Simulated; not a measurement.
# LiIn, PBE: a self-consistent calculation at fixed positions

Program: an electronic-structure code (development build), plane waves with its own PAW datasets. The system is an isolated atom, molecule or cluster in a periodic box.

## Input

Lengths are in Å, energies in eV and positions fractional. Keys for the starting density, mixing and convergence are left out.

```yaml
crystal:
  lattice:
    - [9.96677, 0.0, 0.0]
    - [0.0, 6.644427, 0.0]
    - [0.0, 0.0, 9.234572]
  atoms:
    - { symbol: Li, position: [0.681758, 0.655192, 0.452908] }
    - { symbol: In, position: [0.936261, 0.621872, 0.569194] }
kpoints:
  mp_grid: { grid: [1, 1, 1], shift: [0.0, 0.0, 0.0] }
magnetization:
  spin_polarized: false
scf:
  occupations: { method: fermi_dirac }
  lower_state_search: "off"
hamiltonian:
  pseudopotentials: { kind: paw }
  xc: pbe
basis:
  ecutwfc: 420
```

## Result

- Free energy: -5799.6496 eV per cell, -2899.8248 eV per atom (its zero depends on the PAW datasets)
- Energy extrapolated to zero smearing: -5799.6090 eV per cell
- Valence electrons: 16
- k-points at the start of the run: 1
- Spin: not polarised

Electrons near each atom are the smooth valence density's integral over a sphere (radii in Å: Li 1.40, In 1.40). The spheres may overlap, only waves up to 11 Å⁻¹ are summed, and the values aren't ionic charges.

| Atom | Electrons |
|---|---|
| Li 1 | 2.37 |
| In 2 | 11.28 |

Long-wave Fourier components of the smooth valence density, as its integral over the cell times exp(-iG·r), in electrons:

| h k l | d, Å | Re | Im |
|---|---|---|---|
| 1 0 0 | 9.967 | 10.1 | 7.24 |
| 0 0 1 | 9.235 | -13.6 | 4.39 |
| 1 0 1 | 6.774 | -9.64 | -1.57 |
| 1 0 -1 | 6.774 | -7.46 | -11.0 |
| 0 1 0 | 6.644 | -9.62 | 9.93 |
| 1 1 0 | 5.529 | -11.3 | 1.96 |
| 1 -1 0 | 5.529 | -2.01 | -10.4 |
| 0 1 1 | 5.393 | 5.63 | -11.5 |
| 0 1 -1 | 5.393 | 10.9 | -5.63 |
| 2 0 0 | 4.983 | 5.36 | 5.54 |
| 1 1 1 | 4.743 | 7.66 | -5.18 |
| 1 1 -1 | 4.743 | 11.9 | 2.12 |
| 1 -1 1 | 4.743 | 5.31 | 6.55 |
| 1 -1 -1 | 4.743 | -2.21 | 11.2 |

This state isn't known to be the ground state.
